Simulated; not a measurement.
# O6Pr2Cs4, PBE: a self-consistent calculation at fixed positions

Program: an electronic-structure code (development build), plane waves with its own PAW datasets. The cell is disordered. It was generated, and needn't be a real material.

## Input

Lengths are in Å, energies in eV and positions fractional. Keys for the starting density, mixing and convergence are left out.

```yaml
crystal:
  lattice:
    - [7.042726, 0.029925, -0.687504]
    - [0.423114, 7.709644, 0.42358]
    - [-0.195239, 2.147428, 5.959776]
  atoms:
    - { symbol: O, position: [0.164838, 0.31542, 0.252549] }
    - { symbol: O, position: [0.083837, 0.746288, 0.988007] }
    - { symbol: O, position: [0.520601, 0.859882, 0.673515] }
    - { symbol: O, position: [0.689654, 0.914952, 0.283762] }
    - { symbol: Pr, position: [0.263326, 0.557526, 0.696728] }
    - { symbol: Pr, position: [0.387781, 0.549092, 0.21105] }
    - { symbol: Cs, position: [0.305345, 0.988995, 0.231736] }
    - { symbol: Cs, position: [0.762606, 0.266462, 0.997973] }
    - { symbol: Cs, position: [0.035133, 0.083826, 0.643361] }
    - { symbol: Cs, position: [0.862953, 0.588925, 0.307021] }
    - { symbol: O, position: [0.725894, 0.652834, 0.742125] }
    - { symbol: O, position: [0.401003, 0.221454, 0.818139] }
kpoints:
  mp_grid: { grid: [3, 3, 3], shift: [0.0, 0.5, 0.0] }
magnetization:
  spin_polarized: false
scf:
  occupations: { method: fermi_dirac }
  lower_state_search: "off"
hamiltonian:
  pseudopotentials: { kind: paw }
  xc: pbe
basis:
  ecutwfc: 420
```

## Result

- Free energy: -39947.7880 eV per cell, -3328.9823 eV per atom (its zero depends on the PAW datasets)
- Energy extrapolated to zero smearing: -39947.2150 eV per cell
- Valence electrons: 98
- k-points at the start of the run: 14
- Spin: not polarised

Electrons near each atom are the smooth valence density's integral over a sphere (radii in Å: O 0.95, Pr 1.40, Cs 1.40). The spheres may overlap, only waves up to 11 Å⁻¹ are summed, and the values aren't ionic charges.

| Atom | Electrons |
|---|---|
| O 1 | 5.48 |
| O 2 | 5.47 |
| O 3 | 5.26 |
| O 4 | 5.38 |
| Pr 5 | 10.38 |
| Pr 6 | 10.44 |
| Cs 7 | 6.74 |
| Cs 8 | 6.73 |
| Cs 9 | 6.73 |
| Cs 10 | 6.73 |
| O 11 | 5.27 |
| O 12 | 5.44 |

Long-wave Fourier components of the smooth valence density, as its integral over the cell times exp(-iG·r), in electrons:

| h k l | d, Å | Re | Im |
|---|---|---|---|
| 0 1 0 | 7.085 | -9.59 | 7.62 |
| 1 0 0 | 6.982 | -4.89 | -12.9 |
| 0 0 1 | 5.773 | 4.16 | -2.60 |
| 0 1 1 | 5.727 | -3.29 | -3.46 |
| 1 1 0 | 5.270 | -4.09 | 3.38 |
| 1 0 -1 | 4.828 | 0.33 | 1.82 |
| 1 -1 0 | 4.722 | 4.53 | 9.45 |
| 1 -1 -1 | 4.574 | -9.12 | -11.4 |
| 1 1 1 | 4.296 | 6.97 | 11.0 |
| 1 0 1 | 4.148 | 0.06 | -2.81 |
| 0 1 -1 | 3.797 | -1.00 | -4.42 |
| 0 2 1 | 3.758 | -2.66 | -10.0 |
| 1 1 -1 | 3.584 | 8.74 | 3.63 |
| 0 2 0 | 3.543 | 1.43 | -7.99 |

This state isn't known to be the ground state.
